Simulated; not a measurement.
# F12V2Hf2, PBE +U: a self-consistent calculation at fixed positions

Program: an electronic-structure code (development build), plane waves with its own PAW datasets. The cell matches entry 1532184 of the Crystallography Open Database, at 1.031 times its volume per atom.

## Input

Lengths are in Å, energies in eV and positions fractional. Keys for the starting density, mixing and convergence are left out.

```yaml
crystal:
  lattice:
    - [0.0, 8.12422984, 8.12422984]
    - [4.06211492, 0.0, 4.06211492]
    - [4.06211492, 4.06211492, 0.0]
  atoms:
    - { symbol: F, position: [0.122455, 0.24491, 0.75509] }
    - { symbol: F, position: [0.622455, 0.24491, 0.75509] }
    - { symbol: F, position: [0.377545, 0.75509, 0.24491] }
    - { symbol: F, position: [0.877545, 0.75509, 0.24491] }
    - { symbol: F, position: [0.377545, 0.24491, 0.24491] }
    - { symbol: F, position: [0.877545, 0.24491, 0.24491] }
    - { symbol: F, position: [0.122455, 0.75509, 0.75509] }
    - { symbol: F, position: [0.622455, 0.75509, 0.75509] }
    - { symbol: F, position: [0.122455, 0.75509, 0.24491] }
    - { symbol: F, position: [0.622455, 0.75509, 0.24491] }
    - { symbol: F, position: [0.377545, 0.24491, 0.75509] }
    - { symbol: F, position: [0.877545, 0.24491, 0.75509] }
    - { symbol: V, position: [0.25, 0.5, 0.5], spin: 2.0 }
    - { symbol: V, position: [0.75, 0.5, 0.5], spin: -2.0 }
    - { symbol: Hf, position: [0.0, 0.0, 0.0] }
    - { symbol: Hf, position: [0.5, 0.0, 0.0] }
kpoints:
  mp_grid: { grid: [2, 4, 4], shift: [0.0, 0.0, 0.0] }
magnetization:
  spin_polarized: true
scf:
  occupations: { method: methfessel_paxton, width: 0.0766 }
hamiltonian:
  pseudopotentials: { kind: paw }
  xc: pbe
  hubbard:
    projectors: all-electron-ortho-atomic
    sites: [{ species: V, l: d, u_eff: 5.66 }]
basis:
  ecutwfc: 420
```

## Result

- Free energy: -46984.7714 eV per cell, -2936.5482 eV per atom (its zero depends on the PAW datasets)
- Energy extrapolated to zero smearing: -46984.7714 eV per cell
- Valence electrons: 162
- k-points at the start of the run: 8
- Spin: collinear
- Total spin moment of the cell: about 0.0 μB

Electrons near each atom are the smooth valence density's integral over a sphere (radii in Å: F 0.96, V 1.40, Hf 1.40). The spheres may overlap, only waves up to 11 Å⁻¹ are summed, and the values aren't ionic charges. The spin moments are the program's own, from other spheres that don't overlap.

| Atom | Electrons | Spin moment, μB |
|---|---|---|
| F 1 | 6.77 | 0.00 |
| F 2 | 6.77 | 0.00 |
| F 3 | 6.77 | 0.00 |
| F 4 | 6.77 | 0.00 |
| F 5 | 6.77 | 0.00 |
| F 6 | 6.77 | 0.00 |
| F 7 | 6.77 | 0.00 |
| F 8 | 6.77 | 0.00 |
| F 9 | 6.77 | 0.00 |
| F 10 | 6.77 | 0.00 |
| F 11 | 6.77 | 0.00 |
| F 12 | 6.77 | 0.00 |
| V 13 | 12.17 | 2.27 |
| V 14 | 12.17 | -2.27 |
| Hf 15 | 24.58 | 0.00 |
| Hf 16 | 24.58 | 0.00 |

Long-wave Fourier components of the smooth valence density, as its integral over the cell times exp(-iG·r), in electrons:

| h k l | d, Å | Re | Im |
|---|---|---|---|
| 0 0 1 | 4.691 | 24.2 | 0.00 |
| 0 1 0 | 4.691 | 24.2 | 0.00 |
| 2 0 0 | 4.691 | 24.2 | 0.00 |
| 2 1 1 | 4.691 | 24.2 | 0.00 |
| 0 1 1 | 4.062 | 84.6 | 0.00 |
| 2 0 1 | 4.062 | 84.6 | 0.00 |
| 2 1 0 | 4.062 | 84.6 | 0.00 |
| 0 1 -1 | 2.872 | 28.4 | 0.00 |
| 2 0 -1 | 2.872 | 28.4 | 0.00 |
| 2 1 2 | 2.872 | 28.4 | 0.00 |
| 2 2 1 | 2.872 | 28.4 | 0.00 |
| 2 -1 0 | 2.872 | 28.4 | 0.00 |
| 4 1 1 | 2.872 | 28.4 | 0.00 |
| 0 1 2 | 2.450 | 15.0 | 0.00 |

This state isn't known to be the ground state.
